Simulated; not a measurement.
# ZnGeLi2, PBE: a self-consistent calculation at fixed positions

Program: an electronic-structure code (development build), plane waves with its own PAW datasets. The cell is strained, with displaced atoms. It was generated, and needn't be a real material.

## Input

Lengths are in Å, energies in eV and positions fractional. Keys for the starting density, mixing and convergence are left out.

```yaml
crystal:
  lattice:
    - [-0.043647, 2.913446, 2.959062]
    - [3.152736, -0.160441, 3.075856]
    - [3.05108, 2.928584, -0.058785]
  atoms:
    - { symbol: Zn, position: [0.74639, 0.781672, 0.751483] }
    - { symbol: Ge, position: [0.527159, 0.471947, 0.503956] }
    - { symbol: Li, position: [0.969721, 0.017175, 0.004365] }
    - { symbol: Li, position: [0.225159, 0.261806, 0.252429] }
kpoints:
  mp_grid: { grid: [5, 5, 5], shift: [0.0, 0.5, 0.0] }
magnetization:
  spin_polarized: false
scf:
  occupations: { method: fermi_dirac, width: 0.1355 }
  lower_state_search: "off"
hamiltonian:
  pseudopotentials: { kind: paw }
  xc: pbe
basis:
  ecutwfc: 420
```

## Result

- Free energy: -8024.4753 eV per cell, -2006.1188 eV per atom (its zero depends on the PAW datasets)
- Energy extrapolated to zero smearing: -8024.4591 eV per cell
- Valence electrons: 32
- k-points at the start of the run: 63
- Spin: not polarised

Electrons near each atom are the smooth valence density's integral over a sphere (radii in Å: Zn 1.40, Ge 1.40, Li 1.40). The spheres may overlap, only waves up to 11 Å⁻¹ are summed, and the values aren't ionic charges.

| Atom | Electrons |
|---|---|
| Zn 1 | 11.37 |
| Ge 2 | 13.05 |
| Li 3 | 2.83 |
| Li 4 | 2.95 |

Long-wave Fourier components of the smooth valence density, as the integral over the cell of the density times exp(-iG·r), in electrons:

| h k l | d, Å | Re | Im |
|---|---|---|---|
| 0 1 0 | 3.676 | -6.92 | 4.94 |
| 0 0 1 | 3.519 | -8.51 | 7.33 |
| 1 0 0 | 3.490 | -8.27 | 9.30 |
| 1 1 1 | 3.424 | -10.2 | -6.55 |
| 0 1 1 | 3.121 | 1.37 | 3.22 |
| 1 1 0 | 3.043 | 1.40 | 1.56 |
| 1 0 1 | 2.995 | 1.06 | -1.96 |
| 1 -1 0 | 2.213 | 17.1 | -0.32 |
| 0 1 -1 | 2.198 | 17.5 | 0.04 |
| 1 2 1 | 2.197 | 17.1 | -1.45 |
| 1 0 -1 | 2.161 | 17.3 | -0.30 |
| 1 1 2 | 2.112 | 17.1 | -1.50 |
| 2 1 1 | 2.076 | 16.7 | -1.77 |
| 0 2 1 | 1.915 | -7.40 | -6.77 |

This state isn't known to be the ground state.
